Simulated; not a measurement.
# TbRhB5, PBE: a self-consistent calculation at fixed positions

Program: an electronic-structure code (development build), plane waves with its own PAW datasets. The cell is a known structure type with other elements put in, then strained and with its atoms displaced. It was generated, and needn't be a real material.

## Input

Lengths are in Å, energies in eV and positions fractional. Keys for the starting density, mixing and convergence are left out.

```yaml
crystal:
  lattice:
    - [3.335442, -0.029591, -0.034352]
    - [-0.029591, 3.408667, 0.003906]
    - [-0.055538, 0.006316, 5.628862]
  atoms:
    - { symbol: Tb, position: [0.006534, 0.011132, 0.001244] }
    - { symbol: Rh, position: [0.000428, 0.006554, 0.499085] }
    - { symbol: B, position: [0.50131, 0.487537, 0.002955] }
    - { symbol: B, position: [0.016057, 0.50725, 0.302998] }
    - { symbol: B, position: [0.492971, 0.992384, 0.301112] }
    - { symbol: B, position: [0.007446, 0.50953, 0.702179] }
    - { symbol: B, position: [0.496236, 0.996528, 0.701578] }
kpoints:
  mp_grid: { grid: [5, 5, 3], shift: [0.5, 0.5, 0.0] }
magnetization:
  spin_polarized: false
scf:
  occupations: { method: fermi_dirac }
  lower_state_search: "off"
hamiltonian:
  pseudopotentials: { kind: paw }
  xc: pbe
basis:
  ecutwfc: 420
```

## Result

- Free energy: -17116.3482 eV per cell, -2445.1926 eV per atom (its zero depends on the PAW datasets)
- Energy extrapolated to zero smearing: -17116.1063 eV per cell
- Valence electrons: 51
- k-points at the start of the run: 38
- Spin: not polarised

Electrons near each atom are the smooth valence density's integral over a sphere (radii in Å: Tb 1.40, Rh 1.40, B 1.15). The spheres may overlap, only waves up to 11 Å⁻¹ are summed, and the values aren't ionic charges.

| Atom | Electrons |
|---|---|
| Tb 1 | 17.93 |
| Rh 2 | 17.81 |
| B 3 | 2.74 |
| B 4 | 3.03 |
| B 5 | 3.11 |
| B 6 | 2.99 |
| B 7 | 3.07 |

Long-wave Fourier components of the smooth valence density, as its integral over the cell times exp(-iG·r), in electrons:

| h k l | d, Å | Re | Im |
|---|---|---|---|
| 0 0 1 | 5.628 | 1.07 | -0.22 |
| 0 1 0 | 3.408 | 23.1 | -1.26 |
| 1 0 0 | 3.335 | 22.7 | -0.87 |
| 0 1 1 | 2.918 | -0.32 | -0.68 |
| 0 1 -1 | 2.913 | -0.32 | -0.41 |
| 1 0 -1 | 2.894 | -0.23 | -0.23 |
| 1 0 1 | 2.844 | -0.38 | -0.46 |
| 0 0 2 | 2.814 | 18.5 | 0.00 |
| 1 -1 0 | 2.405 | 15.3 | 0.53 |
| 1 1 0 | 2.363 | 15.0 | -1.24 |
| 1 -1 -1 | 2.224 | 2.30 | 0.02 |
| 1 -1 1 | 2.199 | 2.34 | -0.24 |
| 1 1 -1 | 2.189 | 2.24 | -0.44 |
| 1 0 -2 | 2.172 | 15.1 | -0.25 |

This state isn't known to be the ground state.
